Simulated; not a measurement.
# WK2Cl6, PBE with spin-orbit coupling: a self-consistent calculation at fixed positions

Program: an electronic-structure code (development build), plane waves with its own PAW datasets. The cell is a known structure type with other elements put in, then strained and with its atoms displaced. It was generated, and needn't be a real material.

## Input

Lengths are in Å, energies in eV and positions fractional. Keys for the starting density, mixing and convergence are left out.

```yaml
crystal:
  lattice:
    - [-0.061619, 4.841923, 4.865186]
    - [4.865052, 0.002867, 4.8007]
    - [4.913885, 4.82627, -0.045965]
  atoms:
    - { symbol: W, position: [0.980441, 0.002057, 0.020048] }
    - { symbol: K, position: [0.24015, 0.253224, 0.243231] }
    - { symbol: K, position: [0.733931, 0.776768, 0.73912] }
    - { symbol: Cl, position: [0.244534, 0.742033, 0.757795] }
    - { symbol: Cl, position: [0.762256, 0.247774, 0.757655] }
    - { symbol: Cl, position: [0.753319, 0.252092, 0.226622] }
    - { symbol: Cl, position: [0.229382, 0.764696, 0.247106] }
    - { symbol: Cl, position: [0.773506, 0.750846, 0.251321] }
    - { symbol: Cl, position: [0.234289, 0.242656, 0.761466] }
kpoints:
  mp_grid: { grid: [3, 3, 3], shift: [0.5, 0.0, 0.5] }
magnetization:
  noncollinear: true
  spin_orbit: true
scf:
  occupations: { method: fermi_dirac, width: 0.0315 }
hamiltonian:
  pseudopotentials: { kind: paw_fr }
  xc: pbe
basis:
  ecutwfc: 420
```

## Result

- Free energy: -19973.6009 eV per cell, -2219.2890 eV per atom (its zero depends on the PAW datasets)
- Energy extrapolated to zero smearing: -19973.5832 eV per cell
- Valence electrons: 74
- k-points at the start of the run: 14
- Spin: spinor wavefunctions, with every site's spin moment under 0.01 μB

Electrons near each atom are the smooth valence density's integral over a sphere (radii in Å: W 1.40, K 1.40, Cl 1.28). The spheres may overlap, only waves up to 11 Å⁻¹ are summed, and the values aren't ionic charges.

| Atom | Electrons |
|---|---|
| W 1 | 12.66 |
| K 2 | 7.80 |
| K 3 | 7.80 |
| Cl 4 | 6.22 |
| Cl 5 | 6.30 |
| Cl 6 | 6.34 |
| Cl 7 | 6.31 |
| Cl 8 | 6.35 |
| Cl 9 | 6.27 |

Long-wave Fourier components of the smooth valence density, as its integral over the cell times exp(-iG·r), in electrons:

| h k l | d, Å | Re | Im |
|---|---|---|---|
| 1 0 0 | 5.676 | 13.9 | 1.22 |
| 0 0 1 | 5.652 | 12.9 | -1.25 |
| 1 1 1 | 5.582 | 13.4 | -0.23 |
| 0 1 0 | 5.578 | 12.8 | -0.25 |
| 0 1 1 | 4.919 | 7.67 | -2.50 |
| 1 1 0 | 4.855 | 7.74 | 1.53 |
| 1 0 1 | 4.833 | 7.79 | -2.13 |
| 1 0 -1 | 3.495 | 11.1 | 2.98 |
| 1 -1 0 | 3.452 | 10.9 | 2.31 |
| 1 1 2 | 3.443 | 11.1 | -1.45 |
| 2 1 1 | 3.432 | 11.4 | 3.53 |
| 0 1 -1 | 3.419 | 10.9 | -1.27 |
| 1 2 1 | 3.417 | 11.1 | -1.95 |
| 1 -1 -1 | 2.980 | 8.84 | 2.13 |

A later search on this cell and these settings reached a state 31 meV per atom lower, so the state above isn't the ground state.
